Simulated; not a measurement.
# Ru2O4, CAM-B3LYP: a self-consistent calculation at fixed positions

Program: an electronic-structure code (development build), plane waves with its own PAW datasets. The cell is strained, with displaced atoms. It was generated, and needn't be a real material.

## Input

Lengths are in Å, energies in eV and positions fractional. Keys for the starting density, mixing and convergence are left out.

```yaml
crystal:
  lattice:
    - [4.608901, -0.003494, 0.004805]
    - [-0.003494, 4.501013, 0.114763]
    - [0.003313, 0.079115, 3.135355]
  atoms:
    - { symbol: Ru, position: [0.01853, 0.003784, 0.004371], spin: 2.0 }
    - { symbol: Ru, position: [0.480314, 0.531155, 0.449301], spin: 2.0 }
    - { symbol: O, position: [0.285646, 0.332445, 0.990326] }
    - { symbol: O, position: [0.173446, 0.797328, 0.460301] }
    - { symbol: O, position: [0.692134, 0.694208, 0.983029] }
    - { symbol: O, position: [0.756874, 0.169046, 0.483678] }
kpoints:
  mp_grid: { grid: [4, 4, 6], shift: [0, 0, 0] }
magnetization:
  spin_polarized: true
scf:
  occupations: { method: gaussian, width: 0.0972 }
hamiltonian:
  pseudopotentials: { kind: paw }
  xc: cam_b3lyp
basis:
  ecutwfc: 420
```

## Result

- Free energy: -14060.6641 eV per cell, -2343.4440 eV per atom (its zero depends on the PAW datasets)
- Energy extrapolated to zero smearing: -14060.6641 eV per cell
- Valence electrons: 56
- k-points at the start of the run: 52
- Spin: collinear
- Total spin moment of the cell: about 0.0 μB

Electrons near each atom are the smooth valence density's integral over a sphere (radii in Å: Ru 1.40, O 0.95). The spheres may overlap, only waves up to 11 Å⁻¹ are summed, and the values aren't ionic charges. The spin moments are the program's own, from other spheres that don't overlap.

| Atom | Electrons | Spin moment, μB |
|---|---|---|
| Ru 1 | 15.53 | -1.02 |
| Ru 2 | 15.70 | 1.05 |
| O 3 | 5.80 | -0.06 |
| O 4 | 5.91 | -0.03 |
| O 5 | 5.78 | 0.10 |
| O 6 | 5.68 | 0.00 |

Long-wave Fourier components of the smooth valence density, as the integral over the cell of the density times exp(-iG·r), in electrons:

| h k l | d, Å | Re | Im |
|---|---|---|---|
| 1 0 0 | 4.609 | -0.39 | -2.48 |
| 0 1 0 | 4.497 | -0.07 | 2.84 |
| 1 -1 0 | 3.221 | 21.1 | 2.85 |
| 1 1 0 | 3.216 | 21.5 | 0.93 |
| 0 0 1 | 3.132 | 0.62 | -4.19 |
| 0 1 1 | 2.634 | 10.4 | -0.16 |
| 1 0 1 | 2.593 | 10.5 | 0.94 |
| 1 0 -1 | 2.588 | 12.5 | -2.33 |
| 0 1 -1 | 2.511 | 8.02 | -3.07 |
| 2 0 0 | 2.304 | 2.32 | -3.38 |
| 1 1 1 | 2.288 | -11.2 | -6.69 |
| 1 -1 -1 | 2.286 | 12.8 | -0.36 |
| 0 2 0 | 2.248 | 4.10 | -3.20 |
| 1 -1 1 | 2.208 | 12.6 | -1.80 |

This state isn't known to be the ground state.
